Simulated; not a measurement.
# Sc4Co4Si4, PBE: a self-consistent calculation at fixed positions

Program: an electronic-structure code (development build), plane waves with its own PAW datasets. The cell is disordered. It was generated, and needn't be a real material.

## Input

Lengths are in Å, energies in eV and positions fractional. Keys for the starting density, mixing and convergence are left out.

```yaml
crystal:
  lattice:
    - [5.714904, -0.974736, 0.06989]
    - [1.595721, 5.633397, -0.301176]
    - [0.273988, -0.395332, 5.858717]
  atoms:
    - { symbol: Sc, position: [0.954431, 0.837005, 0.486334] }
    - { symbol: Sc, position: [0.256128, 0.035232, 0.040284] }
    - { symbol: Sc, position: [0.445387, 0.881497, 0.546952] }
    - { symbol: Sc, position: [0.74714, 0.114793, 0.043802] }
    - { symbol: Co, position: [0.413078, 0.384586, 0.824948] }
    - { symbol: Co, position: [0.002941, 0.688879, 0.920619] }
    - { symbol: Co, position: [0.738791, 0.468138, 0.578592] }
    - { symbol: Co, position: [0.3003, 0.61508, 0.189968] }
    - { symbol: Si, position: [0.751352, 0.546461, 0.197428] }
    - { symbol: Si, position: [0.034441, 0.298952, 0.777239] }
    - { symbol: Si, position: [0.599142, 0.715132, 0.908186] }
    - { symbol: Si, position: [0.121411, 0.366661, 0.413945] }
kpoints:
  mp_grid: { grid: [3, 3, 3], shift: [0.0, 0.0, 0.0] }
magnetization:
  spin_polarized: false
scf:
  occupations: { method: tetrahedron }
  lower_state_search: "off"
hamiltonian:
  pseudopotentials: { kind: paw }
  xc: pbe
basis:
  ecutwfc: 420
```

## Result

- Free energy: -31591.6956 eV per cell, -2632.6413 eV per atom (its zero depends on the PAW datasets)
- Valence electrons: 128
- k-points at the start of the run: 14
- Spin: not polarised

Electrons near each atom are the smooth valence density's integral over a sphere (radii in Å: Sc 1.40, Co 1.39, Si 1.40). The spheres may overlap, only waves up to 11 Å⁻¹ are summed, and the values aren't ionic charges.

| Atom | Electrons |
|---|---|
| Sc 1 | 9.66 |
| Sc 2 | 9.81 |
| Sc 3 | 9.58 |
| Sc 4 | 9.72 |
| Co 5 | 16.77 |
| Co 6 | 16.89 |
| Co 7 | 17.00 |
| Co 8 | 16.85 |
| Si 9 | 3.68 |
| Si 10 | 3.80 |
| Si 11 | 3.96 |
| Si 12 | 3.53 |

Long-wave Fourier components of the smooth valence density, as its integral over the cell times exp(-iG·r), in electrons:

| h k l | d, Å | Re | Im |
|---|---|---|---|
| 0 0 1 | 5.828 | 14.1 | 11.6 |
| 0 1 0 | 5.793 | -23.2 | 16.1 |
| 1 0 0 | 5.746 | -1.45 | -6.23 |
| 0 1 -1 | 4.359 | -7.65 | 6.81 |
| 1 1 0 | 4.335 | 12.2 | 13.6 |
| 1 0 1 | 4.268 | -7.69 | -21.2 |
| 1 0 -1 | 3.935 | 13.8 | -15.3 |
| 0 1 1 | 3.897 | 12.5 | -11.4 |
| 1 -1 0 | 3.865 | -2.35 | -17.3 |
| 1 1 -1 | 3.516 | 5.37 | 36.7 |
| 1 1 1 | 3.442 | 0.91 | 17.1 |
| 1 -1 1 | 3.431 | 21.3 | 16.2 |
| 1 -1 -1 | 3.045 | -21.4 | -7.51 |
| 0 0 2 | 2.914 | 18.3 | -5.19 |

This state isn't known to be the ground state.
